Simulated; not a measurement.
# As8Ca4Zn8, r2SCAN: a self-consistent calculation at fixed positions

Program: an electronic-structure code (development build), plane waves with its own PAW datasets. The cell is strained, with displaced atoms. It was generated, and needn't be a real material.

## Input

Lengths are in Å, energies in eV and positions fractional. Keys for the starting density, mixing and convergence are left out.

```yaml
crystal:
  lattice:
    - [6.204911, 3.618922, -0.227605]
    - [-4.108579, 7.189298, 0.007667]
    - [3.934695, -0.092936, 6.948466]
  atoms:
    - { symbol: As, position: [0.044416, 0.316531, 0.26248] }
    - { symbol: As, position: [0.049684, 0.823296, 0.260133] }
    - { symbol: As, position: [0.528876, 0.070721, 0.263337] }
    - { symbol: As, position: [0.541205, 0.562525, 0.251646] }
    - { symbol: As, position: [0.454798, 0.428542, 0.750979] }
    - { symbol: As, position: [0.461301, 0.932572, 0.736677] }
    - { symbol: As, position: [0.965199, 0.190091, 0.737062] }
    - { symbol: As, position: [0.966518, 0.691702, 0.751875] }
    - { symbol: Ca, position: [0.995427, 0.005051, 0.988997] }
    - { symbol: Ca, position: [0.002289, 0.490147, 0.000563] }
    - { symbol: Ca, position: [0.500928, 0.247314, 0.99661] }
    - { symbol: Ca, position: [0.50405, 0.752239, 0.999938] }
    - { symbol: Zn, position: [0.352716, 0.161352, 0.637545] }
    - { symbol: Zn, position: [0.344179, 0.657577, 0.62967] }
    - { symbol: Zn, position: [0.858832, 0.40788, 0.622665] }
    - { symbol: Zn, position: [0.82905, 0.919547, 0.632285] }
    - { symbol: Zn, position: [0.153516, 0.096023, 0.374035] }
    - { symbol: Zn, position: [0.146966, 0.599948, 0.384283] }
    - { symbol: Zn, position: [0.646874, 0.346312, 0.36925] }
    - { symbol: Zn, position: [0.64956, 0.838896, 0.377451] }
kpoints:
  mp_grid: { grid: [3, 3, 3], shift: [0.0, 0.0, 0.0] }
magnetization:
  spin_polarized: false
scf:
  occupations: { method: tetrahedron }
  lower_state_search: "off"
hamiltonian:
  pseudopotentials: { kind: paw }
  xc: r2scan
basis:
  ecutwfc: 500
```

## Result

- Free energy: -72824.1818 eV per cell, -3641.2091 eV per atom (its zero depends on the PAW datasets)
- Valence electrons: 256
- k-points at the start of the run: 14
- Spin: not polarised

Electrons near each atom are the smooth valence density's integral over a sphere (radii in Å: As 1.40, Ca 1.40, Zn 1.40). The spheres may overlap, only waves up to 11 Å⁻¹ are summed, and the values aren't ionic charges.

| Atom | Electrons |
|---|---|
| As 1 | 14.32 |
| As 2 | 14.27 |
| As 3 | 14.31 |
| As 4 | 14.31 |
| As 5 | 14.29 |
| As 6 | 14.37 |
| As 7 | 14.36 |
| As 8 | 14.31 |
| Ca 9 | 8.44 |
| Ca 10 | 8.43 |
| Ca 11 | 8.44 |
| Ca 12 | 8.43 |
| Zn 13 | 11.37 |
| Zn 14 | 11.29 |
| Zn 15 | 11.28 |
| Zn 16 | 11.28 |
| Zn 17 | 11.39 |
| Zn 18 | 11.28 |
| Zn 19 | 11.28 |
| Zn 20 | 11.27 |

Long-wave Fourier components of the smooth valence density, as the integral over the cell of the density times exp(-iG·r), in electrons:

| h k l | d, Å | Re | Im |
|---|---|---|---|
| 0 1 0 | 7.950 | 0.73 | -2.37 |
| 0 0 1 | 7.054 | -32.4 | 2.04 |
| 1 0 0 | 6.562 | -0.95 | -2.80 |
| 1 0 1 | 6.237 | -0.84 | 1.60 |
| 0 1 -1 | 6.208 | -1.34 | -1.28 |
| 1 1 0 | 5.393 | -1.51 | 0.06 |
| 1 -1 1 | 5.254 | -0.94 | -2.89 |
| 1 -1 0 | 4.783 | -0.60 | 1.04 |
| 0 1 1 | 4.668 | -1.29 | 1.25 |
| 1 1 1 | 4.620 | -2.05 | -1.05 |
| 1 0 -1 | 4.051 | -0.52 | -0.28 |
| 1 1 -1 | 4.012 | 4.94 | 2.25 |
| 0 2 0 | 3.975 | -1.86 | 2.18 |
| 0 2 -1 | 3.970 | 0.65 | 1.71 |

This state isn't known to be the ground state.
